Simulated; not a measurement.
# Se4Tl2Zn, a composed functional: a self-consistent calculation at fixed positions

Program: an electronic-structure code (development build), plane waves with its own PAW datasets. The cell is a known structure type with other elements put in, then strained and with its atoms displaced. It was generated, and needn't be a real material.

## Input

Lengths are in Å, energies in eV and positions fractional. Keys for the starting density, mixing and convergence are left out.

```yaml
crystal:
  lattice:
    - [0.011953, 5.887644, 0.067082]
    - [5.926222, 0.011953, 0.030956]
    - [2.938136, 2.882728, -5.856561]
  atoms:
    - { symbol: Se, position: [0.334514, 0.387793, 0.735278] }
    - { symbol: Se, position: [0.603421, 0.086832, 0.26306] }
    - { symbol: Se, position: [0.909211, 0.861679, 0.733159] }
    - { symbol: Se, position: [0.135754, 0.660334, 0.263805] }
    - { symbol: Tl, position: [0.756113, 0.258264, 0.486839] }
    - { symbol: Zn, position: [0.99959, 0.988552, 0.9922] }
    - { symbol: Tl, position: [0.486178, 0.510152, 0.007094] }
kpoints:
  mp_grid: { grid: [4, 4, 3], shift: [0.0, 0.5, 0.0] }
magnetization:
  spin_polarized: false
scf:
  occupations: { method: fermi_dirac }
  lower_state_search: "off"
hamiltonian:
  pseudopotentials: { kind: paw }
  xc: { exchange: { rpw86: 0.55, rpbe: 0.45 }, correlation: lda }
basis:
  ecutwfc: 420
```

## Result

- Free energy: -48672.1261 eV per cell, -6953.1609 eV per atom (its zero depends on the PAW datasets)
- Energy extrapolated to zero smearing: -48672.1251 eV per cell
- Valence electrons: 102
- k-points at the start of the run: 24
- Spin: not polarised

Electrons near each atom are the smooth valence density's integral over a sphere (radii in Å: Se 1.40, Tl 1.40, Zn 1.40). The spheres may overlap, only waves up to 11 Å⁻¹ are summed, and the values aren't ionic charges.

| Atom | Electrons |
|---|---|
| Se 1 | 14.97 |
| Se 2 | 15.00 |
| Se 3 | 15.02 |
| Se 4 | 15.03 |
| Tl 5 | 11.33 |
| Zn 6 | 11.21 |
| Tl 7 | 11.32 |

Long-wave Fourier components of the smooth valence density, as its integral over the cell times exp(-iG·r), in electrons:

| h k l | d, Å | Re | Im |
|---|---|---|---|
| 0 0 1 | 5.904 | 5.43 | -0.83 |
| 0 1 0 | 5.319 | 2.51 | -2.65 |
| 1 0 0 | 5.317 | 3.34 | 2.77 |
| 0 1 1 | 5.274 | 2.50 | 5.71 |
| 1 0 1 | 5.221 | 2.64 | -2.94 |
| 1 1 1 | 4.184 | 8.57 | -3.01 |
| 1 -1 0 | 4.168 | 8.45 | 0.35 |
| 1 1 0 | 3.452 | 23.3 | 46.0 |
| 1 -1 -1 | 3.419 | 25.2 | -45.7 |
| 1 -1 1 | 3.391 | 23.2 | 46.9 |
| 1 1 2 | 3.377 | 26.6 | -43.1 |
| 1 0 -1 | 3.307 | -1.97 | -13.8 |
| 0 1 -1 | 3.295 | -0.36 | 12.2 |
| 0 1 2 | 3.263 | -0.39 | -9.04 |

This state isn't known to be the ground state.
